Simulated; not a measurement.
# Mn2S2O6, a composed functional: a self-consistent calculation at fixed positions

Program: an electronic-structure code (development build), plane waves with its own PAW datasets. The cell is a known structure type with other elements put in, at an estimated volume. It was generated, and needn't be a real material.

## Input

Lengths are in Å, energies in eV and positions fractional. Keys for the starting density, mixing and convergence are left out.

```yaml
crystal:
  lattice:
    - [0.0, 5.819307, 0.0]
    - [5.35508, -2.909653, 0.0]
    - [0.0, 0.0, -2.650451]
  atoms:
    - { symbol: Mn, position: [0.5, 0.5, 0.0] }
    - { symbol: Mn, position: [0.0, 0.5, 0.0] }
    - { symbol: S, position: [0.0, 0.0, 0.0] }
    - { symbol: S, position: [0.5, 0.0, 0.5] }
    - { symbol: O, position: [0.702, 0.0, 0.0] }
    - { symbol: O, position: [0.298, 0.0, 0.0] }
    - { symbol: O, position: [0.336, 0.672, 0.5] }
    - { symbol: O, position: [0.664, 0.328, 0.5] }
    - { symbol: O, position: [0.115, 0.23, 0.5] }
    - { symbol: O, position: [0.885, 0.77, 0.5] }
kpoints:
  mp_grid: { grid: [2, 2, 5], shift: [0, 0, 0] }
magnetization:
  spin_polarized: false
scf:
  occupations: { method: gaussian, width: 0.0381 }
hamiltonian:
  pseudopotentials: { kind: paw }
  xc: { preset: r2scan0, exx: 0.075 }
basis:
  ecutwfc: 500
```

## Result

The hybrid ran on the mesh above. Its free energy and density were then corrected to a 4×4×7 mesh, by adding the change that an r2SCAN run showed between the two meshes.

- Free energy: -13007.8938 eV per cell, -1300.7894 eV per atom (its zero depends on the PAW datasets)
- Valence electrons: 78
- k-points at the start of the run: 9
- Spin: not polarised

Electrons near each atom are the smooth valence density's integral over a sphere (radii in Å: Mn 1.40, S 1.32, O 0.95). The spheres may overlap, only waves up to 11 Å⁻¹ are summed, and the values aren't ionic charges.

| Atom | Electrons |
|---|---|
| Mn 1 | 14.41 |
| Mn 2 | 14.41 |
| S 3 | 7.15 |
| S 4 | 7.28 |
| O 5 | 6.02 |
| O 6 | 6.02 |
| O 7 | 5.82 |
| O 8 | 5.82 |
| O 9 | 5.82 |
| O 10 | 5.82 |

Long-wave Fourier components of the smooth valence density, as its integral over the cell times exp(-iG·r), in electrons:

| h k l | d, Å | Re | Im |
|---|---|---|---|
| 0 1 0 | 5.355 | -10.6 | 0.00 |
| 1 -1 0 | 5.113 | -0.68 | 0.00 |
| 1 0 0 | 5.113 | -0.68 | 0.00 |
| 1 1 0 | 3.043 | 1.36 | 0.00 |
| 1 -2 0 | 3.043 | 1.36 | 0.00 |
| 2 -1 0 | 2.910 | -5.85 | 0.00 |
| 0 2 0 | 2.678 | 18.7 | 0.00 |
| 0 0 1 | 2.651 | 10.9 | 0.00 |
| 2 -2 0 | 2.557 | 13.0 | 0.00 |
| 2 0 0 | 2.557 | 13.0 | 0.00 |
| 0 1 1 | 2.375 | -7.70 | 0.00 |
| 0 1 -1 | 2.375 | -7.70 | 0.00 |
| 1 0 1 | 2.353 | -1.17 | 0.00 |
| 1 0 -1 | 2.353 | -1.17 | 0.00 |

This state isn't known to be the ground state.
